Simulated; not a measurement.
# MnCa11O12, PBE +U: a self-consistent calculation at fixed positions

Program: an electronic-structure code (development build), plane waves with its own PAW datasets. The cell is a crystal's, with a point defect. It was generated, and needn't be a real material.

## Input

Lengths are in Å, energies in eV and positions fractional. Keys for the starting density, mixing and convergence are left out.

```yaml
crystal:
  lattice:
    - [0.0, 4.7830998, 4.7830998]
    - [4.7830998, 0.0, 4.7830998]
    - [7.1746497, 7.1746497, 0.0]
  atoms:
    - { symbol: Mn, position: [0.0, 0.0, 0.0], spin: 5.0 }
    - { symbol: Ca, position: [0.0, 0.0, 0.333333333] }
    - { symbol: Ca, position: [0.0, 0.0, 0.666666667] }
    - { symbol: Ca, position: [0.0, 0.5, 0.0] }
    - { symbol: Ca, position: [0.0, 0.5, 0.333333333] }
    - { symbol: Ca, position: [0.0, 0.5, 0.666666667] }
    - { symbol: Ca, position: [0.5, 0.0, 0.0] }
    - { symbol: Ca, position: [0.5, 0.0, 0.333333333] }
    - { symbol: Ca, position: [0.5, 0.0, 0.666666667] }
    - { symbol: Ca, position: [0.5, 0.5, 0.0] }
    - { symbol: Ca, position: [0.5, 0.5, 0.333333333] }
    - { symbol: Ca, position: [0.5, 0.5, 0.666666667] }
    - { symbol: O, position: [0.25, 0.25, 0.166666667] }
    - { symbol: O, position: [0.25, 0.25, 0.5] }
    - { symbol: O, position: [0.25, 0.25, 0.833333333] }
    - { symbol: O, position: [0.25, 0.75, 0.166666667] }
    - { symbol: O, position: [0.25, 0.75, 0.5] }
    - { symbol: O, position: [0.25, 0.75, 0.833333333] }
    - { symbol: O, position: [0.75, 0.25, 0.166666667] }
    - { symbol: O, position: [0.75, 0.25, 0.5] }
    - { symbol: O, position: [0.75, 0.25, 0.833333333] }
    - { symbol: O, position: [0.75, 0.75, 0.166666667] }
    - { symbol: O, position: [0.75, 0.75, 0.5] }
    - { symbol: O, position: [0.75, 0.75, 0.833333333] }
kpoints:
  mp_grid: { grid: [3, 3, 2], shift: [0.5, 0.5, 0.5] }
magnetization:
  spin_polarized: true
scf:
  occupations: { method: fermi_dirac, width: 0.0225 }
hamiltonian:
  pseudopotentials: { kind: paw }
  xc: pbe
  hubbard:
    projectors: all-electron-ortho-atomic
    sites: [{ species: Mn, l: d, u_eff: 2.72 }]
basis:
  ecutwfc: 420
```

## Result

- Free energy: -30730.5278 eV per cell, -1280.4387 eV per atom (its zero depends on the PAW datasets)
- Energy extrapolated to zero smearing: -30730.5278 eV per cell
- Valence electrons: 197
- k-points at the start of the run: 6
- Spin: collinear
- Total spin moment of the cell: about 5.0 μB

Electrons near each atom are the smooth valence density's integral over a sphere (radii in Å: Mn 1.40, Ca 1.40, O 0.95). The spheres may overlap, only waves up to 11 Å⁻¹ are summed, and the values aren't ionic charges. The spin moments are the program's own, from other spheres that don't overlap.

| Atom | Electrons | Spin moment, μB |
|---|---|---|
| Mn 1 | 13.76 | 4.37 |
| Ca 2 | 8.68 | 0.00 |
| Ca 3 | 8.68 | 0.00 |
| Ca 4 | 8.68 | 0.00 |
| Ca 5 | 8.68 | 0.00 |
| Ca 6 | 8.68 | 0.00 |
| Ca 7 | 8.68 | 0.00 |
| Ca 8 | 8.68 | 0.00 |
| Ca 9 | 8.68 | 0.00 |
| Ca 10 | 8.68 | 0.00 |
| Ca 11 | 8.68 | 0.00 |
| Ca 12 | 8.68 | 0.00 |
| O 13 | 5.67 | 0.00 |
| O 14 | 5.67 | 0.00 |
| O 15 | 5.65 | 0.03 |
| O 16 | 5.65 | 0.03 |
| O 17 | 5.67 | 0.00 |
| O 18 | 5.65 | 0.03 |
| O 19 | 5.65 | 0.03 |
| O 20 | 5.67 | 0.00 |
| O 21 | 5.65 | 0.03 |
| O 22 | 5.65 | 0.03 |
| O 23 | 5.67 | 0.00 |
| O 24 | 5.67 | 0.00 |

Eigenvalues of the Hubbard occupation matrices (spin up; spin down):

- Mn 1 3d: 1.00 1.00 1.00 1.00 1.00; 0.03 0.03 0.03 0.09 0.09

Long-wave Fourier components of the smooth valence density, as its integral over the cell times exp(-iG·r), in electrons:

| h k l | d, Å | Re | Im |
|---|---|---|---|
| 0 0 1 | 8.285 | 5.02 | 0.00 |
| 1 1 1 | 5.858 | 4.99 | 0.00 |
| 0 1 0 | 5.523 | 5.00 | 0.00 |
| 0 1 1 | 5.523 | 4.96 | 0.00 |
| 1 0 0 | 5.523 | 5.00 | 0.00 |
| 1 0 1 | 5.523 | 4.96 | 0.00 |
| 1 1 0 | 4.783 | 4.90 | 0.00 |
| 1 1 2 | 4.783 | 4.96 | 0.00 |
| 0 0 2 | 4.142 | 4.92 | 0.00 |
| 0 1 2 | 4.019 | 4.82 | 0.00 |
| 1 0 2 | 4.019 | 4.82 | 0.00 |
| 0 1 -1 | 4.019 | 4.88 | 0.00 |
| 1 0 -1 | 4.019 | 4.88 | 0.00 |
| 1 1 -1 | 3.382 | 4.71 | 0.00 |

This state isn't known to be the ground state.
